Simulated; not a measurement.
# Pd3Cr3Cu3, a composed functional: a self-consistent calculation at fixed positions

Program: an electronic-structure code (development build), plane waves with its own PAW datasets. The cell is a known structure type with other elements put in, at an estimated volume. It was generated, and needn't be a real material.

## Input

Lengths are in Å, energies in eV and positions fractional. Keys for the starting density, mixing and convergence are left out.

```yaml
crystal:
  lattice:
    - [5.937572, 0.0, 0.0]
    - [-2.968786, 5.142091, 0.0]
    - [0.0, 0.0, 3.555537]
  atoms:
    - { symbol: Pd, position: [0.2515, 0.0, 0.0] }
    - { symbol: Pd, position: [0.7485, 0.7485, 0.0] }
    - { symbol: Pd, position: [0.0, 0.2515, 0.0] }
    - { symbol: Cr, position: [0.5729, 0.0, 0.5] }
    - { symbol: Cr, position: [0.4271, 0.4271, 0.5] }
    - { symbol: Cr, position: [0.0, 0.5729, 0.5] }
    - { symbol: Cu, position: [0.0, 0.0, 0.5] }
    - { symbol: Cu, position: [0.3333, 0.6667, 0.0] }
    - { symbol: Cu, position: [0.6667, 0.3333, 0.0] }
kpoints:
  mp_grid: { grid: [4, 4, 5], shift: [0.0, 0.0, 0.5] }
magnetization:
  spin_polarized: false
scf:
  occupations: { method: gaussian, width: 0.2815 }
  lower_state_search: "off"
hamiltonian:
  pseudopotentials: { kind: paw }
  xc: { exchange: { slater: 0.45, rpbe: 0.55 }, correlation: lda }
basis:
  ecutwfc: 420
```

## Result

- Free energy: -50787.0686 eV per cell, -5643.0076 eV per atom (its zero depends on the PAW datasets)
- Energy extrapolated to zero smearing: -50786.8209 eV per cell
- Valence electrons: 153
- k-points at the start of the run: 21
- Spin: not polarised

Electrons near each atom are the smooth valence density's integral over a sphere (radii in Å: Pd 1.40, Cr 1.40, Cu 1.40). The spheres may overlap, only waves up to 11 Å⁻¹ are summed, and the values aren't ionic charges.

| Atom | Electrons |
|---|---|
| Pd 1 | 17.96 |
| Pd 2 | 17.96 |
| Pd 3 | 17.96 |
| Cr 4 | 13.48 |
| Cr 5 | 13.48 |
| Cr 6 | 13.48 |
| Cu 7 | 19.75 |
| Cu 8 | 19.57 |
| Cu 9 | 19.57 |

Long-wave Fourier components of the smooth valence density, as its integral over the cell times exp(-iG·r), in electrons:

| h k l | d, Å | Re | Im |
|---|---|---|---|
| 0 1 0 | 5.142 | 5.51 | 0.00 |
| 1 0 0 | 5.142 | 5.51 | 0.00 |
| 1 -1 0 | 5.142 | 5.49 | 0.00 |
| 0 0 1 | 3.555 | 23.7 | 0.00 |
| 1 1 0 | 2.969 | 20.7 | -7.74 |
| 1 -2 0 | 2.969 | 20.7 | -7.74 |
| 2 -1 0 | 2.969 | 20.7 | 7.74 |
| 0 1 1 | 2.925 | -10.3 | 0.00 |
| 0 1 -1 | 2.925 | -10.3 | 0.00 |
| 1 0 1 | 2.925 | -10.3 | 0.00 |
| 1 0 -1 | 2.925 | -10.3 | 0.00 |
| 1 -1 1 | 2.925 | -10.3 | 0.00 |
| 1 -1 -1 | 2.925 | -10.3 | 0.00 |
| 0 2 0 | 2.571 | 8.40 | 0.00 |

This state isn't known to be the ground state.
